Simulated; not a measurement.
# H2Y2Ho, PBE: a self-consistent calculation at fixed positions

Program: an electronic-structure code (development build), plane waves with its own PAW datasets. The cell is a known structure type with other elements put in, then strained and with its atoms displaced. It was generated, and needn't be a real material.

## Input

Lengths are in Å, energies in eV and positions fractional. Keys for the starting density, mixing and convergence are left out.

```yaml
crystal:
  lattice:
    - [2.047072, 3.484366, 0.036853]
    - [-1.951914, 3.429426, 0.131025]
    - [-0.154496, 0.159012, 6.345753]
  atoms:
    - { symbol: H, position: [0.335211, 0.33228, 0.597547] }
    - { symbol: H, position: [0.659313, 0.67091, 0.36579] }
    - { symbol: "Y", position: [0.275366, 0.363837, 0.218994] }
    - { symbol: "Y", position: [0.672267, 0.683141, 0.781151] }
    - { symbol: Ho, position: [0.012535, 0.008632, 0.001795] }
kpoints:
  mp_grid: { grid: [5, 5, 3], shift: [0.0, 0.5, 0.5] }
magnetization:
  spin_polarized: false
scf:
  occupations: { method: fermi_dirac }
  lower_state_search: "off"
hamiltonian:
  pseudopotentials: { kind: paw }
  xc: pbe
basis:
  ecutwfc: 420
```

## Result

- Free energy: -19042.6424 eV per cell, -3808.5285 eV per atom (its zero depends on the PAW datasets)
- Energy extrapolated to zero smearing: -19042.3829 eV per cell
- Valence electrons: 45
- k-points at the start of the run: 38
- Spin: not polarised

Electrons near each atom are the smooth valence density's integral over a sphere (radii in Å: H 0.66, Y 1.40, Ho 1.40). The spheres may overlap, only waves up to 11 Å⁻¹ are summed, and the values aren't ionic charges.

| Atom | Electrons |
|---|---|
| H 1 | 0.59 |
| H 2 | 0.59 |
| Y 3 | 9.21 |
| Y 4 | 9.15 |
| Ho 5 | 19.69 |

Long-wave Fourier components of the smooth valence density, as its integral over the cell times exp(-iG·r), in electrons:

| h k l | d, Å | Re | Im |
|---|---|---|---|
| 0 0 1 | 6.334 | 20.9 | -0.39 |
| 1 0 0 | 3.502 | 10.2 | -1.90 |
| 1 1 0 | 3.453 | 6.26 | -2.09 |
| 0 1 0 | 3.414 | 7.51 | 0.16 |
| 0 0 2 | 3.167 | 4.23 | -0.28 |
| 1 1 1 | 3.098 | 20.3 | -1.92 |
| 0 1 1 | 3.093 | 5.16 | 0.77 |
| 1 0 -1 | 3.088 | 22.8 | 0.63 |
| 1 0 1 | 3.043 | 4.60 | -2.84 |
| 1 1 -1 | 2.969 | 5.53 | -1.96 |
| 0 1 -1 | 2.925 | 20.2 | -1.59 |
| 0 1 2 | 2.403 | 11.7 | -1.34 |
| 1 1 2 | 2.395 | 18.9 | -1.42 |
| 1 0 -2 | 2.370 | 17.1 | 0.03 |

This state isn't known to be the ground state.
